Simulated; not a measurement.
# TeBe, r2SCAN with spin-orbit coupling: a self-consistent calculation at fixed positions

Program: an electronic-structure code (development build), plane waves with its own PAW datasets. The cell is a crystal's, with a point defect. It was generated, and needn't be a real material.

## Input

Lengths are in Å, energies in eV and positions fractional. Keys for the starting density, mixing and convergence are left out.

```yaml
crystal:
  lattice:
    - [-0.000287, 2.74461, 2.830666]
    - [2.75905, 0.019567, 2.810812]
    - [2.750801, 2.716506, 0.027817]
  atoms:
    - { symbol: Te, position: [0.134138, 0.956957, 0.992509] }
    - { symbol: Be, position: [0.163804, 0.319459, 0.189584] }
kpoints:
  mp_grid: { grid: [6, 6, 6], shift: [0.0, 0.5, 0.0] }
magnetization:
  noncollinear: true
  spin_orbit: true
scf:
  occupations: { method: fermi_dirac }
hamiltonian:
  pseudopotentials: { kind: paw_fr }
  xc: r2scan
basis:
  ecutwfc: 500
```

## Result

- Free energy: -7076.0339 eV per cell, -3538.0169 eV per atom (its zero depends on the PAW datasets)
- Energy extrapolated to zero smearing: -7076.0335 eV per cell
- Valence electrons: 18
- k-points at the start of the run: 108
- Spin: spinor wavefunctions, with every site's spin moment under 0.01 μB

Electrons near each atom are the smooth valence density's integral over a sphere (radii in Å: Te 1.40, Be 1.31). The spheres may overlap, only waves up to 11 Å⁻¹ are summed, and the values aren't ionic charges.

| Atom | Electrons |
|---|---|
| Te 1 | 14.50 |
| Be 2 | 2.32 |

Long-wave Fourier components of the smooth valence density, as its integral over the cell times exp(-iG·r), in electrons:

| h k l | d, Å | Re | Im |
|---|---|---|---|
| 1 0 0 | 3.206 | 6.96 | -7.98 |
| 1 1 1 | 3.205 | 8.38 | -4.48 |
| 0 1 0 | 3.175 | 9.35 | 2.08 |
| 0 0 1 | 3.163 | 10.1 | -0.10 |
| 1 1 0 | 2.807 | 7.03 | -4.88 |
| 0 1 1 | 2.755 | 7.88 | 2.73 |
| 1 0 1 | 2.720 | 5.78 | -6.50 |
| 2 1 1 | 1.970 | 1.22 | -5.62 |
| 1 2 1 | 1.969 | 5.41 | -1.43 |
| 1 0 -1 | 1.963 | 3.81 | -4.51 |
| 1 -1 0 | 1.939 | 2.58 | -5.05 |
| 0 1 -1 | 1.937 | 5.55 | 1.24 |
| 1 1 2 | 1.933 | 4.96 | -2.59 |
| 2 2 1 | 1.694 | 2.07 | -4.01 |

This state isn't known to be the ground state.
